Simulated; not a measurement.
# Pb2Ti2O6, r2SCAN +U: a self-consistent calculation at fixed positions

Program: an electronic-structure code (development build), plane waves with its own PAW datasets. The cell matches entry 2107526 of the Crystallography Open Database, at 0.976 times its volume per atom.

## Input

Lengths are in Å, energies in eV and positions fractional. Keys for the starting density, mixing and convergence are left out.

```yaml
crystal:
  lattice:
    - [3.91167147, 3.91167147, 0.0]
    - [0.0, 3.91167147, 4.0074918]
    - [3.91167147, 0.0, 4.0074918]
  atoms:
    - { symbol: Pb, position: [0.0, 0.0, 0.0] }
    - { symbol: Pb, position: [0.5, 0.5, 0.5] }
    - { symbol: Ti, position: [0.2375, 0.2625, 0.2625] }
    - { symbol: Ti, position: [0.7375, 0.7625, 0.7625] }
    - { symbol: O, position: [0.464, 0.036, 0.036] }
    - { symbol: O, position: [0.964, 0.536, 0.536] }
    - { symbol: O, position: [0.464, 0.536, 0.036] }
    - { symbol: O, position: [0.964, 0.036, 0.536] }
    - { symbol: O, position: [0.464, 0.036, 0.536] }
    - { symbol: O, position: [0.964, 0.536, 0.036] }
kpoints:
  mp_grid: { grid: [4, 4, 4], shift: [0.0, 0.0, 0.0] }
magnetization:
  spin_polarized: true
scf:
  occupations: { method: fermi_dirac }
hamiltonian:
  pseudopotentials: { kind: paw }
  xc: r2scan
  hubbard:
    projectors: all-electron-ortho-atomic
    sites: [{ species: Ti, l: d, u_eff: 5.99 }]
basis:
  ecutwfc: 500
```

## Result

- Free energy: -32261.8463 eV per cell, -3226.1846 eV per atom (its zero depends on the PAW datasets)
- Energy extrapolated to zero smearing: -32261.8463 eV per cell
- Valence electrons: 88
- k-points at the start of the run: 13
- Spin: collinear, with every site's spin moment under 0.01 μB

Electrons near each atom are the smooth valence density's integral over a sphere (radii in Å: Pb 1.40, Ti 1.40, O 0.95). The spheres may overlap, only waves up to 11 Å⁻¹ are summed, and the values aren't ionic charges.

| Atom | Electrons |
|---|---|
| Pb 1 | 11.81 |
| Pb 2 | 11.81 |
| Ti 3 | 11.84 |
| Ti 4 | 11.84 |
| O 5 | 5.78 |
| O 6 | 5.78 |
| O 7 | 5.78 |
| O 8 | 5.78 |
| O 9 | 5.78 |
| O 10 | 5.78 |

Long-wave Fourier components of the smooth valence density, as its integral over the cell times exp(-iG·r), in electrons:

| h k l | d, Å | Re | Im |
|---|---|---|---|
| 0 1 1 | 4.008 | -7.28 | 7.09 |
| 1 0 1 | 3.912 | -8.48 | 0.00 |
| 1 1 0 | 3.912 | -8.48 | 0.00 |
| 1 0 -1 | 2.799 | 19.2 | -1.71 |
| 1 1 2 | 2.799 | 19.2 | 1.71 |
| 1 -1 0 | 2.799 | 19.2 | -1.71 |
| 1 2 1 | 2.799 | 19.2 | 1.71 |
| 0 1 -1 | 2.766 | 18.2 | 0.00 |
| 2 1 1 | 2.766 | 18.2 | 0.00 |
| 0 0 2 | 2.276 | 19.3 | -7.85 |
| 0 2 0 | 2.276 | 19.3 | -7.85 |
| 2 0 0 | 2.276 | 19.3 | 7.85 |
| 2 2 2 | 2.276 | 19.3 | -7.85 |
| 0 2 2 | 2.004 | 29.0 | -17.6 |

This state isn't known to be the ground state.
